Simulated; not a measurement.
# O4Cl2Cd2Bi2, r2SCAN: a self-consistent calculation at fixed positions

Program: an electronic-structure code (development build), plane waves with its own PAW datasets. The cell matches entry 2012362 of the Crystallography Open Database, at 0.990 times its volume per atom.

## Input

Lengths are in Å, energies in eV and positions fractional. Keys for the starting density, mixing and convergence are left out.

```yaml
crystal:
  lattice:
    - [7.562307, 0.0, 0.0]
    - [0.0, 4.125792, 0.0]
    - [-1.206991, 0.0, 5.917193]
  atoms:
    - { symbol: O, position: [0.864, 0.25, 0.513] }
    - { symbol: O, position: [0.136, 0.75, 0.487] }
    - { symbol: O, position: [0.4, 0.25, 0.555] }
    - { symbol: O, position: [0.6, 0.75, 0.445] }
    - { symbol: Cl, position: [0.8182, 0.75, 0.036] }
    - { symbol: Cl, position: [0.1818, 0.25, 0.964] }
    - { symbol: Cd, position: [0.9092, 0.75, 0.6637] }
    - { symbol: Cd, position: [0.0908, 0.25, 0.3363] }
    - { symbol: Bi, position: [0.5954, 0.25, 0.3101] }
    - { symbol: Bi, position: [0.4046, 0.75, 0.6899] }
kpoints:
  mp_grid: { grid: [3, 4, 3], shift: [0.5, 0.5, 0.0] }
magnetization:
  spin_polarized: false
scf:
  occupations: { method: fermi_dirac }
  lower_state_search: "off"
hamiltonian:
  pseudopotentials: { kind: paw }
  xc: r2scan
basis:
  ecutwfc: 500
```

## Result

- Free energy: -45803.0197 eV per cell, -4580.3020 eV per atom (its zero depends on the PAW datasets)
- Energy extrapolated to zero smearing: -45803.0197 eV per cell
- Valence electrons: 108
- k-points at the start of the run: 10
- Spin: not polarised

Electrons near each atom are the smooth valence density's integral over a sphere (radii in Å: O 0.95, Cl 1.28, Cd 1.40, Bi 1.40). The spheres may overlap, only waves up to 11 Å⁻¹ are summed, and the values aren't ionic charges.

| Atom | Electrons |
|---|---|
| O 1 | 5.69 |
| O 2 | 5.69 |
| O 3 | 5.71 |
| O 4 | 5.71 |
| Cl 5 | 6.25 |
| Cl 6 | 6.25 |
| Cd 7 | 18.71 |
| Cd 8 | 18.71 |
| Bi 9 | 12.75 |
| Bi 10 | 12.75 |

Long-wave Fourier components of the smooth valence density, as the integral over the cell of the density times exp(-iG·r), in electrons:

| h k l | d, Å | Re | Im |
|---|---|---|---|
| 1 0 0 | 7.410 | 13.0 | 0.00 |
| 0 0 1 | 5.917 | -37.6 | 0.00 |
| 1 0 -1 | 5.153 | -2.22 | 0.00 |
| 1 0 1 | 4.230 | -3.03 | 0.00 |
| 2 0 0 | 3.705 | 15.3 | 0.00 |
| 1 1 0 | 3.605 | -12.0 | 0.00 |
| 1 -1 0 | 3.605 | 12.0 | 0.00 |
| 2 0 -1 | 3.467 | 25.3 | 0.00 |
| 0 1 1 | 3.384 | -35.2 | 0.00 |
| 0 1 -1 | 3.384 | 35.2 | 0.00 |
| 1 1 -1 | 3.221 | 4.29 | 0.00 |
| 1 -1 -1 | 3.221 | -4.29 | 0.00 |
| 1 0 -2 | 2.959 | -5.58 | 0.00 |
| 0 0 2 | 2.959 | -1.80 | 0.00 |

This state isn't known to be the ground state.
